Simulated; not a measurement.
# Co4Sb8, a composed functional: a self-consistent calculation at fixed positions

Program: an electronic-structure code (development build), plane waves with its own PAW datasets. The cell is a known structure type with other elements put in, at an estimated volume. It was generated, and needn't be a real material.

## Input

Lengths are in Å, energies in eV and positions fractional. Keys for the starting density, mixing and convergence are left out.

```yaml
crystal:
  lattice:
    - [6.448267, 0.0, 0.0]
    - [0.0, 6.401792, 0.0]
    - [-2.893712, 0.0, 5.821179]
  atoms:
    - { symbol: Co, position: [0.2723, 0.0031, 0.2832] }
    - { symbol: Co, position: [0.7277, 0.5031, 0.2168] }
    - { symbol: Co, position: [0.7277, 0.9969, 0.7168] }
    - { symbol: Co, position: [0.2723, 0.4969, 0.7832] }
    - { symbol: Sb, position: [0.3411, 0.3655, 0.1752] }
    - { symbol: Sb, position: [0.6589, 0.8655, 0.3248] }
    - { symbol: Sb, position: [0.6589, 0.6345, 0.8248] }
    - { symbol: Sb, position: [0.3411, 0.1345, 0.6752] }
    - { symbol: Sb, position: [0.1555, 0.6344, 0.3642] }
    - { symbol: Sb, position: [0.8445, 0.1344, 0.1358] }
    - { symbol: Sb, position: [0.8445, 0.3656, 0.6358] }
    - { symbol: Sb, position: [0.1555, 0.8656, 0.8642] }
kpoints:
  mp_grid: { grid: [3, 3, 3], shift: [0.5, 0.5, 0.0] }
magnetization:
  spin_polarized: false
scf:
  occupations: { method: fermi_dirac }
  lower_state_search: "off"
hamiltonian:
  pseudopotentials: { kind: paw }
  xc: { exchange: rpw86, correlation: lyp }
basis:
  ecutwfc: 420
```

## Result

- Free energy: -72857.1845 eV per cell, -6071.4320 eV per atom (its zero depends on the PAW datasets)
- Energy extrapolated to zero smearing: -72857.1423 eV per cell
- Valence electrons: 188
- k-points at the start of the run: 10
- Spin: not polarised

Electrons near each atom are the smooth valence density's integral over a sphere (radii in Å: Co 1.39, Sb 1.40). The spheres may overlap, only waves up to 11 Å⁻¹ are summed, and the values aren't ionic charges.

| Atom | Electrons |
|---|---|
| Co 1 | 16.95 |
| Co 2 | 16.95 |
| Co 3 | 16.95 |
| Co 4 | 16.95 |
| Sb 5 | 13.35 |
| Sb 6 | 13.35 |
| Sb 7 | 13.35 |
| Sb 8 | 13.35 |
| Sb 9 | 13.29 |
| Sb 10 | 13.29 |
| Sb 11 | 13.29 |
| Sb 12 | 13.29 |

Long-wave Fourier components of the smooth valence density, as its integral over the cell times exp(-iG·r), in electrons:

| h k l | d, Å | Re | Im |
|---|---|---|---|
| 1 0 0 | 5.774 | -7.80 | 0.00 |
| 0 1 1 | 4.307 | -5.96 | 0.00 |
| 0 1 -1 | 4.307 | -5.96 | 0.00 |
| 1 1 0 | 4.288 | -1.52 | 0.00 |
| 1 -1 0 | 4.288 | 1.52 | 0.00 |
| 1 1 -1 | 4.173 | 35.5 | 0.00 |
| 1 -1 -1 | 4.173 | 35.5 | 0.00 |
| 1 0 -2 | 3.243 | -10.6 | 0.00 |
| 0 2 0 | 3.201 | 43.5 | 0.00 |
| 1 1 1 | 3.010 | -0.65 | 0.00 |
| 1 -1 1 | 3.010 | -0.65 | 0.00 |
| 0 0 2 | 2.911 | -71.0 | 0.00 |
| 1 1 -2 | 2.893 | 13.9 | 0.00 |
| 1 -1 -2 | 2.893 | -13.9 | 0.00 |

This state isn't known to be the ground state.
